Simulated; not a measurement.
# Tm2O8Cr2, a composed functional: a self-consistent calculation at fixed positions

Program: an electronic-structure code (development build), plane waves with its own PAW datasets. The cell is strained, with displaced atoms. It was generated, and needn't be a real material.

## Input

Lengths are in Å, energies in eV and positions fractional. Keys for the starting density, mixing and convergence are left out.

```yaml
crystal:
  lattice:
    - [-3.642061, 3.651686, 3.241437]
    - [3.601615, -3.639576, 3.181643]
    - [3.655387, 3.652901, -3.227658]
  atoms:
    - { symbol: Tm, position: [0.874964, 0.098655, 0.752447] }
    - { symbol: Tm, position: [0.10849, 0.860343, 0.236939] }
    - { symbol: O, position: [0.651355, 0.197666, 0.422967] }
    - { symbol: O, position: [0.221012, 0.25271, 0.567246] }
    - { symbol: O, position: [0.25711, 0.180736, 0.035996] }
    - { symbol: O, position: [0.1911, 0.645928, 0.928885] }
    - { symbol: O, position: [0.355845, 0.817736, 0.582707] }
    - { symbol: O, position: [0.867185, 0.389755, 0.089744] }
    - { symbol: O, position: [0.754167, 0.823349, 0.950895] }
    - { symbol: O, position: [0.843403, 0.744434, 0.439443] }
    - { symbol: Cr, position: [0.616985, 0.369466, 0.243904] }
    - { symbol: Cr, position: [0.384339, 0.647683, 0.765845] }
kpoints:
  mp_grid: { grid: [4, 4, 4], shift: [0.0, 0.5, 0.5] }
magnetization:
  spin_polarized: false
scf:
  occupations: { method: fermi_dirac }
  lower_state_search: "off"
hamiltonian:
  pseudopotentials: { kind: paw }
  xc: { exchange: pbe, correlation: lda }
basis:
  ecutwfc: 420
```

## Result

- Free energy: -37401.1847 eV per cell, -3116.7654 eV per atom (its zero depends on the PAW datasets)
- Energy extrapolated to zero smearing: -37400.7332 eV per cell
- Valence electrons: 122
- k-points at the start of the run: 32
- Spin: not polarised

Electrons near each atom are the smooth valence density's integral over a sphere (radii in Å: Tm 1.40, O 0.95, Cr 1.40). The spheres may overlap, only waves up to 11 Å⁻¹ are summed, and the values aren't ionic charges.

| Atom | Electrons |
|---|---|
| Tm 1 | 20.84 |
| Tm 2 | 20.92 |
| O 3 | 5.63 |
| O 4 | 5.57 |
| O 5 | 5.68 |
| O 6 | 5.66 |
| O 7 | 5.65 |
| O 8 | 5.60 |
| O 9 | 5.69 |
| O 10 | 5.67 |
| Cr 11 | 14.72 |
| Cr 12 | 14.87 |

Long-wave Fourier components of the smooth valence density, as its integral over the cell times exp(-iG·r), in electrons:

| h k l | d, Å | Re | Im |
|---|---|---|---|
| 0 0 1 | 5.158 | 3.97 | 0.26 |
| 1 -1 0 | 5.138 | 1.04 | -2.18 |
| 1 0 -1 | 4.840 | 7.81 | 1.29 |
| 1 0 0 | 4.832 | 14.5 | -0.14 |
| 0 1 -1 | 4.814 | -6.36 | -3.15 |
| 0 1 0 | 4.779 | 14.1 | 4.89 |
| 1 -1 1 | 3.652 | -59.2 | 4.86 |
| 1 -1 -1 | 3.628 | 59.6 | -1.02 |
| 1 1 -1 | 3.211 | -2.55 | -1.46 |
| 2 -1 0 | 2.916 | -0.28 | -0.50 |
| 0 1 -2 | 2.915 | -0.80 | -1.73 |
| 1 0 -2 | 2.914 | 2.50 | -0.53 |
| 2 -1 -1 | 2.911 | 0.29 | 0.62 |
| 1 0 1 | 2.909 | 4.72 | -4.30 |

This state isn't known to be the ground state.
